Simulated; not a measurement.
# Au4Se8Na4, r2SCAN: a self-consistent calculation at fixed positions

Program: an electronic-structure code (development build), plane waves with its own PAW datasets. The cell is a known structure type with other elements put in, at an estimated volume, with no exact symmetry. It was generated, and needn't be a real material.

## Input

Lengths are in Å, energies in eV and positions fractional. Keys for the starting density, mixing and convergence are left out.

```yaml
crystal:
  lattice:
    - [6.95013558, 0.02583386, -0.11187254]
    - [0.0309444, 8.31236768, 0.01940892]
    - [-1.85985602, 0.00851028, 6.70200019]
  atoms:
    - { symbol: Au, position: [0.262181, 0.662232, 0.037876] }
    - { symbol: Au, position: [0.790935, 0.141575, 0.524998] }
    - { symbol: Au, position: [0.797003, 0.375282, 0.028058] }
    - { symbol: Au, position: [0.201251, 0.870952, 0.490881] }
    - { symbol: Se, position: [0.415195, 0.813346, 0.270573] }
    - { symbol: Se, position: [0.600663, 0.319917, 0.253325] }
    - { symbol: Se, position: [0.640421, 0.174485, 0.782573] }
    - { symbol: Se, position: [0.434527, 0.667642, 0.743183] }
    - { symbol: Na, position: [0.336654, 0.37886, 0.498032] }
    - { symbol: Na, position: [0.710217, 0.871295, 0.981086] }
    - { symbol: Na, position: [0.711292, 0.646325, 0.544945] }
    - { symbol: Na, position: [0.286836, 0.129039, 0.988954] }
    - { symbol: Se, position: [0.004406, 0.567999, 0.25371] }
    - { symbol: Se, position: [0.022942, 0.09119, 0.26782] }
    - { symbol: Se, position: [0.013682, 0.390976, 0.788797] }
    - { symbol: Se, position: [0.910277, 0.931286, 0.715934] }
kpoints:
  mp_grid: { grid: [3, 2, 3], shift: [0.0, 0.5, 0.5] }
magnetization:
  spin_polarized: false
scf:
  occupations: { method: fermi_dirac }
  lower_state_search: "off"
hamiltonian:
  pseudopotentials: { kind: paw }
  xc: r2scan
basis:
  ecutwfc: 500
```

## Result

- Free energy: -102438.2279 eV per cell, -6402.3892 eV per atom (its zero depends on the PAW datasets)
- Energy extrapolated to zero smearing: -102438.1835 eV per cell
- Valence electrons: 240
- k-points at the start of the run: 9
- Spin: not polarised

Electrons near each atom are the smooth valence density's integral over a sphere (radii in Å: Au 1.40, Se 1.40, Na 1.40). The spheres may overlap, only waves up to 11 Å⁻¹ are summed, and the values aren't ionic charges.

| Atom | Electrons |
|---|---|
| Au 1 | 18.06 |
| Au 2 | 18.19 |
| Au 3 | 18.04 |
| Au 4 | 17.83 |
| Se 5 | 15.58 |
| Se 6 | 15.20 |
| Se 7 | 15.26 |
| Se 8 | 15.02 |
| Na 9 | 8.25 |
| Na 10 | 8.32 |
| Na 11 | 8.34 |
| Na 12 | 8.23 |
| Se 13 | 14.96 |
| Se 14 | 14.98 |
| Se 15 | 14.93 |
| Se 16 | 15.28 |

Long-wave Fourier components of the smooth valence density, as the integral over the cell of the density times exp(-iG·r), in electrons:

| h k l | d, Å | Re | Im |
|---|---|---|---|
| 0 1 0 | 8.312 | 1.74 | -2.65 |
| 0 0 1 | 6.671 | -1.68 | -2.45 |
| 1 0 0 | 6.667 | 11.9 | 11.1 |
| 1 0 -1 | 5.569 | 15.6 | 2.36 |
| 1 1 0 | 5.222 | 55.1 | -7.65 |
| 0 1 1 | 5.215 | -21.4 | 2.54 |
| 0 1 -1 | 5.191 | -27.1 | -12.3 |
| 1 -1 0 | 5.179 | -42.8 | 17.2 |
| 1 1 -1 | 4.633 | -1.25 | -1.86 |
| 1 -1 -1 | 4.620 | 5.24 | -9.30 |
| 1 0 1 | 4.163 | -21.0 | -1.46 |
| 0 2 0 | 4.156 | -19.1 | 0.74 |
| 1 1 1 | 3.735 | -33.5 | -10.6 |
| 1 -1 1 | 3.710 | -45.5 | 14.5 |

This state isn't known to be the ground state.
